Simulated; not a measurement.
# La2Pd2K2O6, PBE: a self-consistent calculation at fixed positions

Program: an electronic-structure code (development build), plane waves with its own PAW datasets. The cell is a slab in vacuum. It was generated, and needn't be a real material.

## Input

Lengths are in Å, energies in eV and positions fractional. Keys for the starting density, mixing and convergence are left out.

```yaml
crystal:
  lattice:
    - [7.05928, 0.0, 0.0]
    - [3.078539, 7.872762, 0.0]
    - [0.0, 0.0, 17.83220305]
  atoms:
    - { symbol: La, position: [0.316572, 0.020255, 0.49025702] }
    - { symbol: La, position: [0.745923, 0.204321, 0.51228199] }
    - { symbol: Pd, position: [0.094492, 0.371575, 0.56263248] }
    - { symbol: Pd, position: [0.015095, 0.821171, 0.45646369] }
    - { symbol: K, position: [0.696522, 0.578813, 0.42092912] }
    - { symbol: K, position: [0.353989, 0.630251, 0.57907088] }
    - { symbol: O, position: [0.679216, 0.955504, 0.45091574] }
    - { symbol: O, position: [0.39517, 0.243983, 0.547233] }
    - { symbol: O, position: [0.045124, 0.928691, 0.54498978] }
    - { symbol: O, position: [0.022077, 0.26999, 0.46065508] }
    - { symbol: O, position: [0.306341, 0.738176, 0.4429468] }
    - { symbol: O, position: [0.772018, 0.460348, 0.5728818] }
kpoints:
  mp_grid: { grid: [3, 3, 1], shift: [0.5, 0.5, 0.0] }
magnetization:
  spin_polarized: false
scf:
  occupations: { method: fermi_dirac }
hamiltonian:
  pseudopotentials: { kind: paw }
  xc: pbe
basis:
  ecutwfc: 420
efield:
  axis: 3
  dipole_correction: true
```

## Result

- Free energy: -32928.3040 eV per cell, -2744.0253 eV per atom (its zero depends on the PAW datasets)
- Energy extrapolated to zero smearing: -32928.2294 eV per cell
- Valence electrons: 112
- k-points at the start of the run: 5
- Spin: not polarised

Electrons near each atom are the smooth valence density's integral over a sphere (radii in Å: La 1.40, Pd 1.40, K 1.40, O 0.95). The spheres may overlap, only waves up to 11 Å⁻¹ are summed, and the values aren't ionic charges.

| Atom | Electrons |
|---|---|
| La 1 | 8.23 |
| La 2 | 8.21 |
| Pd 3 | 17.21 |
| Pd 4 | 17.55 |
| K 5 | 7.83 |
| K 6 | 7.86 |
| O 7 | 5.52 |
| O 8 | 5.61 |
| O 9 | 5.63 |
| O 10 | 5.56 |
| O 11 | 5.59 |
| O 12 | 5.50 |

Long-wave Fourier components of the smooth valence density, as its integral over the cell times exp(-iG·r), in electrons:

| h k l | d, Å | Re | Im |
|---|---|---|---|
| 0 0 1 | 17.832 | -104 | 2.89 |
| 0 0 2 | 8.916 | 82.5 | -4.58 |
| 0 1 0 | 7.873 | -0.85 | -0.40 |
| 0 1 1 | 7.202 | 9.89 | -7.45 |
| 0 1 -1 | 7.202 | -12.3 | 9.41 |
| 1 0 0 | 6.574 | 21.9 | -9.08 |
| 1 1 0 | 6.300 | 5.23 | -4.06 |
| 1 0 1 | 6.169 | -14.5 | 9.32 |
| 1 0 -1 | 6.169 | -27.2 | 8.01 |
| 0 0 3 | 5.944 | -53.0 | 4.33 |
| 1 1 1 | 5.940 | -3.98 | 0.04 |
| 1 1 -1 | 5.940 | -5.93 | 5.86 |
| 0 1 2 | 5.902 | -13.6 | 12.6 |
| 0 1 -2 | 5.902 | 26.6 | -17.5 |

This state isn't known to be the ground state.
